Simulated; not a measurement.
# Cu4Dy4, a composed functional: a self-consistent calculation at fixed positions

Program: an electronic-structure code (development build), plane waves with its own PAW datasets. The cell is strained, with displaced atoms. It was generated, and needn't be a real material.

## Input

Lengths are in Å, energies in eV and positions fractional. Keys for the starting density, mixing and convergence are left out.

```yaml
crystal:
  lattice:
    - [6.910052, 3.585308, 0.061194]
    - [0.15844, 6.853737, 0.116398]
    - [0.001498, 0.058199, 3.341129]
  atoms:
    - { symbol: Cu, position: [0.004242, 0.996812, 0.000371] }
    - { symbol: Cu, position: [0.999199, 0.495259, 0.002551] }
    - { symbol: Cu, position: [0.495935, 0.252006, 0.010733] }
    - { symbol: Cu, position: [0.505658, 0.748181, 0.008076] }
    - { symbol: Dy, position: [0.239915, 0.133922, 0.513781] }
    - { symbol: Dy, position: [0.250127, 0.634581, 0.502064] }
    - { symbol: Dy, position: [0.749965, 0.381331, 0.4857] }
    - { symbol: Dy, position: [0.748183, 0.863449, 0.508031] }
kpoints:
  mp_grid: { grid: [3, 3, 5], shift: [0.5, 0.0, 0.0] }
magnetization:
  spin_polarized: false
scf:
  occupations: { method: fermi_dirac }
  lower_state_search: standard
hamiltonian:
  pseudopotentials: { kind: paw }
  xc: { exchange: r2scan, correlation: pbe }
basis:
  ecutwfc: 500
```

## Result

- Free energy: -68970.9470 eV per cell, -8621.3684 eV per atom (its zero depends on the PAW datasets)
- Energy extrapolated to zero smearing: -68970.4235 eV per cell
- Valence electrons: 156
- k-points at the start of the run: 23
- Spin: not polarised

Electrons near each atom are the smooth valence density's integral over a sphere (radii in Å: Cu 1.40, Dy 1.40). The spheres may overlap, only waves up to 11 Å⁻¹ are summed, and the values aren't ionic charges.

| Atom | Electrons |
|---|---|
| Cu 1 | 18.55 |
| Cu 2 | 18.59 |
| Cu 3 | 18.50 |
| Cu 4 | 18.58 |
| Dy 5 | 17.88 |
| Dy 6 | 17.87 |
| Dy 7 | 17.88 |
| Dy 8 | 17.87 |

Long-wave Fourier components of the smooth valence density, as its integral over the cell times exp(-iG·r), in electrons:

| h k l | d, Å | Re | Im |
|---|---|---|---|
| 1 0 0 | 6.825 | 0.93 | -0.17 |
| 1 1 0 | 6.236 | -1.33 | -3.18 |
| 0 1 0 | 6.009 | -1.78 | 1.24 |
| 2 1 0 | 3.873 | 1.67 | -3.96 |
| 1 -1 0 | 3.711 | 2.93 | -0.75 |
| 1 2 0 | 3.423 | 7.19 | 2.30 |
| 2 0 0 | 3.413 | 6.96 | -3.02 |
| 0 0 1 | 3.340 | 7.19 | -1.28 |
| 2 2 0 | 3.118 | 2.50 | 1.30 |
| 0 2 0 | 3.004 | -3.77 | 1.49 |
| 1 0 -1 | 3.000 | -2.32 | -1.70 |
| 1 0 1 | 2.999 | 1.16 | 1.35 |
| 1 1 1 | 2.983 | -0.39 | -0.59 |
| 0 1 1 | 2.957 | -0.17 | 0.87 |

This state isn't known to be the ground state.
